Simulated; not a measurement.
# AgCuLa2Se2O2, LDA with spin-orbit coupling: a self-consistent calculation at fixed positions

Program: an electronic-structure code (development build), plane waves with its own PAW datasets. The cell is a crystal's, with a point defect. It was generated, and needn't be a real material.

## Input

Lengths are in Å, energies in eV and positions fractional. Keys for the starting density, mixing and convergence are left out.

```yaml
crystal:
  lattice:
    - [4.031116, -0.046679, 0.061631]
    - [-0.046679, 3.944297, 0.005212]
    - [0.133313, 0.011274, 8.961728]
  atoms:
    - { symbol: Ag, position: [0.251387, 0.702242, 0.497897] }
    - { symbol: Cu, position: [0.784843, 0.235515, 0.498468], spin: 1, spin_axis: [0.01487, 0.00126, 0.99989] }
    - { symbol: La, position: [0.275568, 0.225541, 0.131859] }
    - { symbol: La, position: [0.759952, 0.705364, 0.869206] }
    - { symbol: Se, position: [0.171065, 0.294553, 0.70641] }
    - { symbol: Se, position: [0.701555, 0.728771, 0.32244] }
    - { symbol: O, position: [0.261494, 0.693924, 0.00495] }
    - { symbol: O, position: [0.734668, 0.172752, 0.007055] }
kpoints:
  mp_grid: { grid: [5, 5, 2], shift: [0.0, 0.5, 0.0] }
magnetization:
  noncollinear: true
  spin_orbit: true
scf:
  occupations: { method: fermi_dirac }
hamiltonian:
  pseudopotentials: { kind: paw_fr }
  xc: lda
basis:
  ecutwfc: 420
```

## Result

- Free energy: -38066.4041 eV per cell, -4758.3005 eV per atom (its zero depends on the PAW datasets)
- Energy extrapolated to zero smearing: -38066.4041 eV per cell
- Valence electrons: 104
- k-points at the start of the run: 50
- Spin: spinor wavefunctions, with every site's spin moment under 0.01 μB

Electrons near each atom are the smooth valence density's integral over a sphere (radii in Å: Ag 1.40, Cu 1.40, La 1.40, Se 1.40, O 0.95). The spheres may overlap, only waves up to 11 Å⁻¹ are summed, and the values aren't ionic charges.

| Atom | Electrons |
|---|---|
| Ag 1 | 18.28 |
| Cu 2 | 18.49 |
| La 3 | 8.49 |
| La 4 | 8.43 |
| Se 5 | 15.23 |
| Se 6 | 15.24 |
| O 7 | 5.74 |
| O 8 | 5.76 |

Long-wave Fourier components of the smooth valence density, as its integral over the cell times exp(-iG·r), in electrons:

| h k l | d, Å | Re | Im |
|---|---|---|---|
| 0 0 1 | 8.959 | -22.4 | 0.09 |
| 0 0 2 | 4.479 | 22.4 | 3.49 |
| 1 0 0 | 4.029 | 4.20 | 1.88 |
| 0 1 0 | 3.943 | -8.21 | -1.45 |
| 1 0 1 | 3.717 | 8.46 | 6.67 |
| 1 0 -1 | 3.634 | -17.4 | -13.1 |
| 0 1 1 | 3.613 | 18.9 | -3.34 |
| 0 1 -1 | 3.605 | -9.87 | 3.66 |
| 1 0 2 | 3.042 | -21.5 | -0.82 |
| 0 0 3 | 2.986 | -5.86 | -7.12 |
| 0 1 2 | 2.964 | -20.1 | -1.36 |
| 0 1 -2 | 2.955 | 23.3 | 1.60 |
| 1 0 -2 | 2.951 | 20.6 | 7.66 |
| 1 -1 0 | 2.852 | -8.29 | 18.3 |

This state isn't known to be the ground state.
